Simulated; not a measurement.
# Ba2Zn2S2O2, PBE: a self-consistent calculation at fixed positions

Program: an electronic-structure code (development build), plane waves with its own PAW datasets. The cell matches entry 4310117 of the Crystallography Open Database, at 0.993 times its volume per atom.

## Input

Lengths are in Å, energies in eV and positions fractional. Keys for the starting density, mixing and convergence are left out.

```yaml
crystal:
  lattice:
    - [3.953108, 0.0, 0.0]
    - [1.976554, -6.412787, 0.0]
    - [0.0, 0.0, -6.103924]
  atoms:
    - { symbol: Ba, position: [0.39205, 0.2159, 0.75] }
    - { symbol: Ba, position: [0.60795, 0.7841, 0.25] }
    - { symbol: Zn, position: [0.09778, 0.80444, 0.75] }
    - { symbol: Zn, position: [0.90222, 0.19556, 0.25] }
    - { symbol: S, position: [0.69394, 0.61212, 0.75] }
    - { symbol: S, position: [0.30606, 0.38788, 0.25] }
    - { symbol: O, position: [0.0, 0.0, 0.0] }
    - { symbol: O, position: [0.0, 0.0, 0.5] }
kpoints:
  mp_grid: { grid: [5, 3, 3], shift: [0.0, 0.0, 0.0] }
magnetization:
  spin_polarized: false
scf:
  occupations: { method: fermi_dirac, width: 0.0422 }
  lower_state_search: "off"
hamiltonian:
  pseudopotentials: { kind: paw }
  xc: pbe
basis:
  ecutwfc: 420
```

## Result

- Free energy: -21485.5650 eV per cell, -2685.6956 eV per atom (its zero depends on the PAW datasets)
- Energy extrapolated to zero smearing: -21485.5650 eV per cell
- Valence electrons: 68
- k-points at the start of the run: 16
- Spin: not polarised

Electrons near each atom are the smooth valence density's integral over a sphere (radii in Å: Ba 1.40, Zn 1.40, S 1.32, O 0.95). The spheres may overlap, only waves up to 11 Å⁻¹ are summed, and the values aren't ionic charges.

| Atom | Electrons |
|---|---|
| Ba 1 | 7.40 |
| Ba 2 | 7.40 |
| Zn 3 | 11.71 |
| Zn 4 | 11.71 |
| S 5 | 5.42 |
| S 6 | 5.42 |
| O 7 | 5.65 |
| O 8 | 5.65 |

Long-wave Fourier components of the smooth valence density, as its integral over the cell times exp(-iG·r), in electrons:

| h k l | d, Å | Re | Im |
|---|---|---|---|
| 0 1 0 | 6.413 | 14.2 | 0.00 |
| 0 1 1 | 4.421 | -12.8 | 0.00 |
| 0 1 -1 | 4.421 | 12.8 | 0.00 |
| 1 0 0 | 3.778 | 15.4 | 0.00 |
| 1 1 0 | 3.778 | 15.4 | 0.00 |
| 1 0 1 | 3.212 | 9.22 | 0.00 |
| 1 0 -1 | 3.212 | -9.22 | 0.00 |
| 1 1 1 | 3.212 | -9.22 | 0.00 |
| 1 1 -1 | 3.212 | 9.22 | 0.00 |
| 0 2 0 | 3.206 | -10.1 | 0.00 |
| 0 0 2 | 3.052 | -20.2 | 0.00 |
| 1 2 0 | 2.902 | 11.8 | 0.00 |
| 1 -1 0 | 2.902 | 11.8 | 0.00 |
| 0 2 1 | 2.839 | -2.88 | 0.00 |

This state isn't known to be the ground state.
